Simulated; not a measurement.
# Se4CdIn2, r2SCAN: a self-consistent calculation at fixed positions

Program: an electronic-structure code (development build), plane waves with its own PAW datasets. The cell is a known structure type with other elements put in, then strained and with its atoms displaced. It was generated, and needn't be a real material.

## Input

Lengths are in Å, energies in eV and positions fractional. Keys for the starting density, mixing and convergence are left out.

```yaml
crystal:
  lattice:
    - [-0.135153, 6.175545, -0.036721]
    - [6.300484, -0.135153, 0.229511]
    - [2.869819, 3.05425, -5.291724]
  atoms:
    - { symbol: Se, position: [0.365542, 0.371068, 0.744809] }
    - { symbol: Se, position: [0.629282, 0.11552, 0.267689] }
    - { symbol: Se, position: [0.887761, 0.874275, 0.750495] }
    - { symbol: Se, position: [0.124244, 0.625443, 0.261323] }
    - { symbol: Cd, position: [0.48957, 0.49471, 0.012709] }
    - { symbol: In, position: [0.749203, 0.232704, 0.505306] }
    - { symbol: In, position: [0.997872, 0.998772, 0.003538] }
kpoints:
  mp_grid: { grid: [4, 3, 4], shift: [0.5, 0.5, 0.5] }
magnetization:
  spin_polarized: false
scf:
  occupations: { method: methfessel_paxton, width: 0.0269 }
  lower_state_search: "off"
hamiltonian:
  pseudopotentials: { kind: paw }
  xc: r2scan
basis:
  ecutwfc: 500
```

## Result

- Free energy: -41408.7850 eV per cell, -5915.5407 eV per atom (its zero depends on the PAW datasets)
- Energy extrapolated to zero smearing: -41408.7850 eV per cell
- Valence electrons: 110
- k-points at the start of the run: 24
- Spin: not polarised

Electrons near each atom are the smooth valence density's integral over a sphere (radii in Å: Se 1.40, Cd 1.40, In 1.40). The spheres may overlap, only waves up to 11 Å⁻¹ are summed, and the values aren't ionic charges.

| Atom | Electrons |
|---|---|
| Se 1 | 15.09 |
| Se 2 | 15.19 |
| Se 3 | 15.09 |
| Se 4 | 15.05 |
| Cd 5 | 18.72 |
| In 6 | 11.53 |
| In 7 | 11.52 |

Long-wave Fourier components of the smooth valence density, as the integral over the cell of the density times exp(-iG·r), in electrons:

| h k l | d, Å | Re | Im |
|---|---|---|---|
| 0 1 0 | 5.612 | -4.82 | -10.6 |
| 0 0 1 | 5.377 | 14.2 | -1.16 |
| 1 0 1 | 5.375 | -4.68 | -9.36 |
| 1 0 0 | 5.330 | -5.06 | 8.35 |
| 0 1 1 | 5.254 | -6.76 | 11.4 |
| 1 -1 0 | 4.499 | 16.2 | 2.00 |
| 1 1 1 | 4.311 | 16.1 | -2.89 |
| 1 -1 1 | 3.559 | 35.3 | 46.0 |
| 1 1 0 | 3.440 | 30.7 | 49.9 |
| 1 -1 -1 | 3.351 | 31.0 | -45.4 |
| 1 1 2 | 3.292 | 27.3 | -46.4 |
| 0 1 -1 | 3.220 | -7.96 | 7.24 |
| 0 2 1 | 3.141 | -15.5 | 0.97 |
| 1 0 2 | 3.113 | -8.24 | 9.55 |

This state isn't known to be the ground state.
